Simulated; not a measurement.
# NaRuK2F6, PBE: a self-consistent calculation at fixed positions

Program: an electronic-structure code (development build), plane waves with its own PAW datasets. The cell is disordered. It was generated, and needn't be a real material.

## Input

Lengths are in Å, energies in eV and positions fractional. Keys for the starting density, mixing and convergence are left out.

```yaml
crystal:
  lattice:
    - [5.294209, 0.45945, 0.105149]
    - [-0.020514, 4.255627, -0.903392]
    - [-1.247452, 0.252028, 6.915459]
  atoms:
    - { symbol: Na, position: [0.850398, 0.828916, 0.134116] }
    - { symbol: Ru, position: [0.383202, 0.623213, 0.23493] }
    - { symbol: K, position: [0.819992, 0.786441, 0.662459] }
    - { symbol: K, position: [0.337966, 0.313588, 0.707405] }
    - { symbol: F, position: [0.862216, 0.431948, 0.319445] }
    - { symbol: F, position: [0.89987, 0.228084, 0.493484] }
    - { symbol: F, position: [0.524666, 0.197721, 0.050518] }
    - { symbol: F, position: [0.208099, 0.190238, 0.31572] }
    - { symbol: F, position: [0.078837, 0.279115, 0.984087] }
    - { symbol: F, position: [0.284281, 0.956258, 0.955434] }
kpoints:
  mp_grid: { grid: [4, 4, 3], shift: [0.5, 0.0, 0.0] }
magnetization:
  spin_polarized: false
scf:
  occupations: { method: fermi_dirac }
  lower_state_search: "off"
hamiltonian:
  pseudopotentials: { kind: paw }
  xc: pbe
basis:
  ecutwfc: 420
```

## Result

- Free energy: -15280.7959 eV per cell, -1528.0796 eV per atom (its zero depends on the PAW datasets)
- Energy extrapolated to zero smearing: -15280.6091 eV per cell
- Valence electrons: 85
- k-points at the start of the run: 24
- Spin: not polarised

Electrons near each atom are the smooth valence density's integral over a sphere (radii in Å: Na 1.40, Ru 1.40, K 1.40, F 0.96). The spheres may overlap, only waves up to 11 Å⁻¹ are summed, and the values aren't ionic charges.

| Atom | Electrons |
|---|---|
| Na 1 | 8.29 |
| Ru 2 | 14.45 |
| K 3 | 7.87 |
| K 4 | 7.88 |
| F 5 | 6.63 |
| F 6 | 6.69 |
| F 7 | 6.66 |
| F 8 | 6.62 |
| F 9 | 6.64 |
| F 10 | 6.65 |

Long-wave Fourier components of the smooth valence density, as its integral over the cell times exp(-iG·r), in electrons:

| h k l | d, Å | Re | Im |
|---|---|---|---|
| 0 0 1 | 6.859 | 8.07 | -18.5 |
| 1 0 0 | 5.245 | 3.31 | -8.12 |
| 1 0 -1 | 4.490 | -5.49 | -11.3 |
| 0 1 0 | 4.283 | -1.90 | -9.71 |
| 0 1 -1 | 3.924 | 4.37 | -5.46 |
| 1 0 1 | 3.904 | -9.00 | -7.80 |
| 0 0 2 | 3.430 | -5.10 | -6.80 |
| 1 1 0 | 3.404 | -6.44 | -3.88 |
| 0 1 1 | 3.398 | 11.4 | 10.5 |
| 1 1 -1 | 3.357 | 4.11 | 13.8 |
| 1 -1 0 | 3.237 | 12.3 | 4.80 |
| 1 0 -2 | 3.080 | -2.02 | 0.76 |
| 1 -1 1 | 2.964 | 6.81 | -3.22 |
| 0 1 -2 | 2.913 | 2.75 | -11.4 |

This state isn't known to be the ground state.
